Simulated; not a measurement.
# AuAgSr2Sb2, PBE: a self-consistent calculation at fixed positions

Program: an electronic-structure code (development build), plane waves with its own PAW datasets. The cell is a crystal's, with a point defect. It was generated, and needn't be a real material.

## Input

Lengths are in Å, energies in eV and positions fractional. Keys for the starting density, mixing and convergence are left out.

```yaml
crystal:
  lattice:
    - [2.408306, 4.067183, -0.031623]
    - [-2.402224, 4.063672, -0.050239]
    - [0.03465, -0.087971, 8.718622]
  atoms:
    - { symbol: Au, position: [0.033312, 0.979543, 0.963758] }
    - { symbol: Ag, position: [0.993327, 0.016498, 0.505145] }
    - { symbol: Sr, position: [0.324919, 0.316715, 0.263002] }
    - { symbol: Sr, position: [0.66134, 0.650284, 0.759651] }
    - { symbol: Sb, position: [0.321169, 0.330783, 0.735902] }
    - { symbol: Sb, position: [0.692601, 0.675649, 0.25004] }
kpoints:
  mp_grid: { grid: [4, 4, 2], shift: [0.0, 0.0, 0.0] }
magnetization:
  spin_polarized: false
scf:
  occupations: { method: fermi_dirac }
  lower_state_search: "off"
hamiltonian:
  pseudopotentials: { kind: paw }
  xc: pbe
basis:
  ecutwfc: 420
```

## Result

- Free energy: -40795.5398 eV per cell, -6799.2566 eV per atom (its zero depends on the PAW datasets)
- Energy extrapolated to zero smearing: -40795.4962 eV per cell
- Valence electrons: 88
- k-points at the start of the run: 20
- Spin: not polarised

Electrons near each atom are the smooth valence density's integral over a sphere (radii in Å: Au 1.40, Ag 1.40, Sr 1.40, Sb 1.40). The spheres may overlap, only waves up to 11 Å⁻¹ are summed, and the values aren't ionic charges.

| Atom | Electrons |
|---|---|
| Au 1 | 17.68 |
| Ag 2 | 17.88 |
| Sr 3 | 8.32 |
| Sr 4 | 8.32 |
| Sb 5 | 13.27 |
| Sb 6 | 13.29 |

Long-wave Fourier components of the smooth valence density, as its integral over the cell times exp(-iG·r), in electrons:

| h k l | d, Å | Re | Im |
|---|---|---|---|
| 0 0 1 | 8.717 | -1.99 | 4.57 |
| 0 0 2 | 4.359 | -6.93 | 5.49 |
| 1 0 0 | 4.143 | 14.6 | -2.26 |
| 0 1 0 | 4.137 | 13.0 | -0.10 |
| 1 1 0 | 4.065 | 9.43 | -2.18 |
| 0 1 -1 | 3.762 | -8.74 | 2.61 |
| 1 0 -1 | 3.747 | -10.6 | -4.12 |
| 1 0 1 | 3.737 | 8.94 | 0.39 |
| 0 1 1 | 3.713 | 7.57 | 6.88 |
| 1 1 -1 | 3.713 | 5.82 | -7.71 |
| 1 1 1 | 3.656 | -6.42 | 4.40 |
| 0 1 -2 | 3.026 | 38.0 | -4.27 |
| 1 0 -2 | 3.008 | 34.5 | -6.19 |
| 1 1 -2 | 3.003 | 37.2 | -6.10 |

This state isn't known to be the ground state.
